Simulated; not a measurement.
# Se4Mo2, a composed functional: a self-consistent calculation at fixed positions

Program: an electronic-structure code (development build), plane waves with its own PAW datasets. The cell is strained, with displaced atoms. It was generated, and needn't be a real material.

## Input

Lengths are in Å, energies in eV and positions fractional. Keys for the starting density, mixing and convergence are left out.

```yaml
crystal:
  lattice:
    - [1.697451, 2.905805, -0.032932]
    - [-1.730875, 2.925102, -0.029151]
    - [-0.014835, -0.140628, 13.144474]
  atoms:
    - { symbol: Se, position: [0.329532, 0.355764, 0.633354] }
    - { symbol: Se, position: [0.607558, 0.62944, 0.129635] }
    - { symbol: Se, position: [0.312406, 0.369152, 0.86684] }
    - { symbol: Se, position: [0.636841, 0.709109, 0.379509] }
    - { symbol: Mo, position: [0.361243, 0.282639, 0.244011] }
    - { symbol: Mo, position: [0.660946, 0.701807, 0.743497] }
kpoints:
  mp_grid: { grid: [6, 6, 2], shift: [0.5, 0.5, 0.5] }
magnetization:
  spin_polarized: false
scf:
  occupations: { method: fermi_dirac, width: 0.0218 }
hamiltonian:
  pseudopotentials: { kind: paw }
  xc: { exchange: { rpw86: 0.29, pbe: 0.71 }, correlation: vwn5 }
basis:
  ecutwfc: 420
```

## Result

- Free energy: -32101.7386 eV per cell, -5350.2898 eV per atom (its zero depends on the PAW datasets)
- Energy extrapolated to zero smearing: -32101.7386 eV per cell
- Valence electrons: 92
- k-points at the start of the run: 36
- Spin: not polarised

Electrons near each atom are the smooth valence density's integral over a sphere (radii in Å: Se 1.40, Mo 1.40). The spheres may overlap, only waves up to 11 Å⁻¹ are summed, and the values aren't ionic charges.

| Atom | Electrons |
|---|---|
| Se 1 | 15.36 |
| Se 2 | 15.33 |
| Se 3 | 15.17 |
| Se 4 | 15.04 |
| Mo 5 | 12.80 |
| Mo 6 | 12.95 |

Long-wave Fourier components of the smooth valence density, as its integral over the cell times exp(-iG·r), in electrons:

| h k l | d, Å | Re | Im |
|---|---|---|---|
| 0 0 1 | 13.142 | -0.67 | 1.11 |
| 0 0 2 | 6.571 | -27.2 | -1.90 |
| 0 0 3 | 4.381 | -1.46 | -3.00 |
| 0 0 4 | 3.286 | -28.7 | 5.30 |
| 0 1 0 | 2.970 | -28.2 | 1.71 |
| 1 0 0 | 2.941 | -33.7 | -3.89 |
| 1 1 0 | 2.915 | -23.5 | 0.27 |
| 0 1 -1 | 2.902 | -13.8 | 1.47 |
| 0 1 1 | 2.891 | 6.88 | -6.16 |
| 1 0 -1 | 2.877 | -12.7 | -6.89 |
| 1 0 1 | 2.862 | 12.6 | 2.72 |
| 1 1 -1 | 2.859 | 21.5 | 2.61 |
| 1 1 1 | 2.833 | -11.8 | -3.68 |
| 0 1 -2 | 2.715 | 8.04 | -2.18 |

This state isn't known to be the ground state.
